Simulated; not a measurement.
# Cs2Cl4Ag2, a composed functional: a self-consistent calculation at fixed positions

Program: an electronic-structure code (development build), plane waves with its own PAW datasets. The cell is a crystal's, with a point defect. It was generated, and needn't be a real material.

## Input

Lengths are in Å, energies in eV and positions fractional. Keys for the starting density, mixing and convergence are left out.

```yaml
crystal:
  lattice:
    - [4.450429, 0.010659, -0.019589]
    - [2.20182, -9.781458, 0.015453]
    - [0.025463, 0.014952, -5.7813]
  atoms:
    - { symbol: Cs, position: [0.596258, 0.829947, 0.740451] }
    - { symbol: Cs, position: [0.415618, 0.168285, 0.252977] }
    - { symbol: Cl, position: [0.211965, 0.563001, 0.747446] }
    - { symbol: Cl, position: [0.781581, 0.435937, 0.243966] }
    - { symbol: Ag, position: [0.792712, 0.407047, 0.733526] }
    - { symbol: Cl, position: [0.20694, 0.600066, 0.243027] }
    - { symbol: Cl, position: [0.908689, 0.148228, 0.767579] }
    - { symbol: Ag, position: [0.081796, 0.861217, 0.245846] }
kpoints:
  mp_grid: { grid: [4, 2, 3], shift: [0.0, 0.0, 0.0] }
magnetization:
  spin_polarized: false
scf:
  occupations: { method: fermi_dirac }
  lower_state_search: "off"
hamiltonian:
  pseudopotentials: { kind: paw }
  xc: { exchange: { b88: 0.52, slater: 0.48 }, correlation: pbe }
basis:
  ecutwfc: 420
```

## Result

- Free energy: -30394.6994 eV per cell, -3799.3374 eV per atom (its zero depends on the PAW datasets)
- Energy extrapolated to zero smearing: -30394.6387 eV per cell
- Valence electrons: 84
- k-points at the start of the run: 14
- Spin: not polarised

Electrons near each atom are the smooth valence density's integral over a sphere (radii in Å: Cs 1.40, Cl 1.28, Ag 1.40). The spheres may overlap, only waves up to 11 Å⁻¹ are summed, and the values aren't ionic charges.

| Atom | Electrons |
|---|---|
| Cs 1 | 6.66 |
| Cs 2 | 6.67 |
| Cl 3 | 6.10 |
| Cl 4 | 6.11 |
| Ag 5 | 17.86 |
| Cl 6 | 6.03 |
| Cl 7 | 6.15 |
| Ag 8 | 17.89 |

Long-wave Fourier components of the smooth valence density, as its integral over the cell times exp(-iG·r), in electrons:

| h k l | d, Å | Re | Im |
|---|---|---|---|
| 0 1 0 | 9.787 | -9.43 | 2.41 |
| 0 0 1 | 5.781 | -0.76 | -0.16 |
| 0 1 -1 | 4.989 | -13.0 | 16.7 |
| 0 1 1 | 4.966 | 16.0 | -15.5 |
| 0 2 0 | 4.893 | 5.21 | 20.1 |
| 1 0 0 | 4.344 | 16.8 | 5.63 |
| 1 1 0 | 4.335 | 18.7 | -6.04 |
| 0 2 -1 | 3.744 | -0.83 | -7.12 |
| 0 2 1 | 3.725 | -0.14 | 3.83 |
| 1 -1 0 | 3.685 | -16.0 | -16.4 |
| 1 2 0 | 3.668 | -13.8 | 15.6 |
| 1 0 1 | 3.489 | -21.7 | -7.03 |
| 1 1 1 | 3.481 | 19.4 | -5.19 |
| 1 0 -1 | 3.457 | 22.8 | 4.32 |

This state isn't known to be the ground state.
